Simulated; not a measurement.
# LaPd3, PBE: a self-consistent calculation at fixed positions

Program: an electronic-structure code (development build), plane waves with its own PAW datasets. The cell is a known structure type with other elements put in, then strained and with its atoms displaced. It was generated, and needn't be a real material.

## Input

Lengths are in Å, energies in eV and positions fractional. Keys for the starting density, mixing and convergence are left out.

```yaml
crystal:
  lattice:
    - [4.281219, 0.001741, 0.000631]
    - [0.001741, 4.273335, -0.003368]
    - [0.000631, -0.003368, 4.251394]
  atoms:
    - { symbol: La, position: [0.007592, 0.96895, 0.015952] }
    - { symbol: Pd, position: [0.003624, 0.528693, 0.483373] }
    - { symbol: Pd, position: [0.483305, 0.9778, 0.498088] }
    - { symbol: Pd, position: [0.483244, 0.500096, 0.018644] }
kpoints:
  mp_grid: { grid: [4, 4, 4], shift: [0.5, 0.5, 0.0] }
magnetization:
  spin_polarized: false
scf:
  occupations: { method: fermi_dirac }
  lower_state_search: "off"
hamiltonian:
  pseudopotentials: { kind: paw }
  xc: pbe
basis:
  ecutwfc: 420
```

## Result

- Free energy: -27171.5781 eV per cell, -6792.8945 eV per atom (its zero depends on the PAW datasets)
- Energy extrapolated to zero smearing: -27171.5492 eV per cell
- Valence electrons: 65
- k-points at the start of the run: 32
- Spin: not polarised

Electrons near each atom are the smooth valence density's integral over a sphere (radii in Å: La 1.40, Pd 1.40). The spheres may overlap, only waves up to 11 Å⁻¹ are summed, and the values aren't ionic charges.

| Atom | Electrons |
|---|---|
| La 1 | 8.39 |
| Pd 2 | 17.28 |
| Pd 3 | 17.25 |
| Pd 4 | 17.25 |

Long-wave Fourier components of the smooth valence density, as its integral over the cell times exp(-iG·r), in electrons:

| h k l | d, Å | Re | Im |
|---|---|---|---|
| 1 0 0 | 4.281 | -7.88 | -3.68 |
| 0 1 0 | 4.273 | -8.05 | 5.87 |
| 0 0 1 | 4.251 | -8.07 | -4.01 |
| 1 1 0 | 3.026 | -7.17 | 1.37 |
| 1 -1 0 | 3.023 | -7.69 | -1.21 |
| 1 0 1 | 3.017 | -7.73 | -0.07 |
| 0 1 -1 | 3.016 | -8.13 | -4.95 |
| 1 0 -1 | 3.016 | -7.32 | 0.21 |
| 0 1 1 | 3.011 | -7.47 | -0.89 |
| 1 1 -1 | 2.466 | 30.7 | 2.06 |
| 1 -1 1 | 2.465 | 31.2 | 1.33 |
| 1 1 1 | 2.464 | 31.4 | 1.51 |
| 1 -1 -1 | 2.462 | 31.4 | 1.85 |
| 2 0 0 | 2.141 | 25.9 | 2.87 |

This state isn't known to be the ground state.
